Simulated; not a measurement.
# Ho3In, PBE: a self-consistent calculation at fixed positions

Program: an electronic-structure code (development build), plane waves with its own PAW datasets. The cell is a known structure type with other elements put in, then strained and with its atoms displaced. It was generated, and needn't be a real material.

## Input

Lengths are in Å, energies in eV and positions fractional. Keys for the starting density, mixing and convergence are left out.

```yaml
crystal:
  lattice:
    - [4.854931, -0.008568, -0.033762]
    - [-0.008568, 4.839295, -0.004989]
    - [-0.033762, -0.004989, 4.837595]
  atoms:
    - { symbol: Ho, position: [0.972655, 0.469926, 0.515988] }
    - { symbol: Ho, position: [0.512805, 0.015728, 0.500531] }
    - { symbol: Ho, position: [0.484461, 0.49339, 0.035979] }
    - { symbol: In, position: [0.010529, 0.010996, 0.002796] }
kpoints:
  mp_grid: { grid: [4, 4, 4], shift: [0.5, 0.0, 0.0] }
magnetization:
  spin_polarized: false
scf:
  occupations: { method: fermi_dirac }
  lower_state_search: "off"
hamiltonian:
  pseudopotentials: { kind: paw }
  xc: pbe
basis:
  ecutwfc: 420
```

## Result

- Free energy: -39550.0073 eV per cell, -9887.5018 eV per atom (its zero depends on the PAW datasets)
- Energy extrapolated to zero smearing: -39549.0223 eV per cell
- Valence electrons: 76
- k-points at the start of the run: 32
- Spin: not polarised

Electrons near each atom are the smooth valence density's integral over a sphere (radii in Å: Ho 1.40, In 1.40). The spheres may overlap, only waves up to 11 Å⁻¹ are summed, and the values aren't ionic charges.

| Atom | Electrons |
|---|---|
| Ho 1 | 18.99 |
| Ho 2 | 18.99 |
| Ho 3 | 18.98 |
| In 4 | 11.53 |

Long-wave Fourier components of the smooth valence density, as its integral over the cell times exp(-iG·r), in electrons:

| h k l | d, Å | Re | Im |
|---|---|---|---|
| 1 0 0 | 4.855 | -7.06 | 1.98 |
| 0 1 0 | 4.839 | -6.69 | -6.42 |
| 0 0 1 | 4.837 | -7.27 | -2.27 |
| 1 0 -1 | 3.451 | -4.98 | -10.2 |
| 1 -1 0 | 3.433 | -6.26 | 0.82 |
| 0 1 -1 | 3.425 | -6.24 | 1.28 |
| 1 1 0 | 3.421 | -5.24 | -1.67 |
| 0 1 1 | 3.418 | -5.98 | 4.77 |
| 1 0 1 | 3.403 | -6.13 | -1.10 |
| 1 -1 -1 | 2.811 | 45.4 | 5.11 |
| 1 1 -1 | 2.808 | 43.4 | 7.28 |
| 1 -1 1 | 2.789 | 45.4 | -3.59 |
| 1 1 1 | 2.778 | 44.7 | -1.21 |
| 2 0 0 | 2.427 | 39.6 | 3.48 |

This state isn't known to be the ground state.
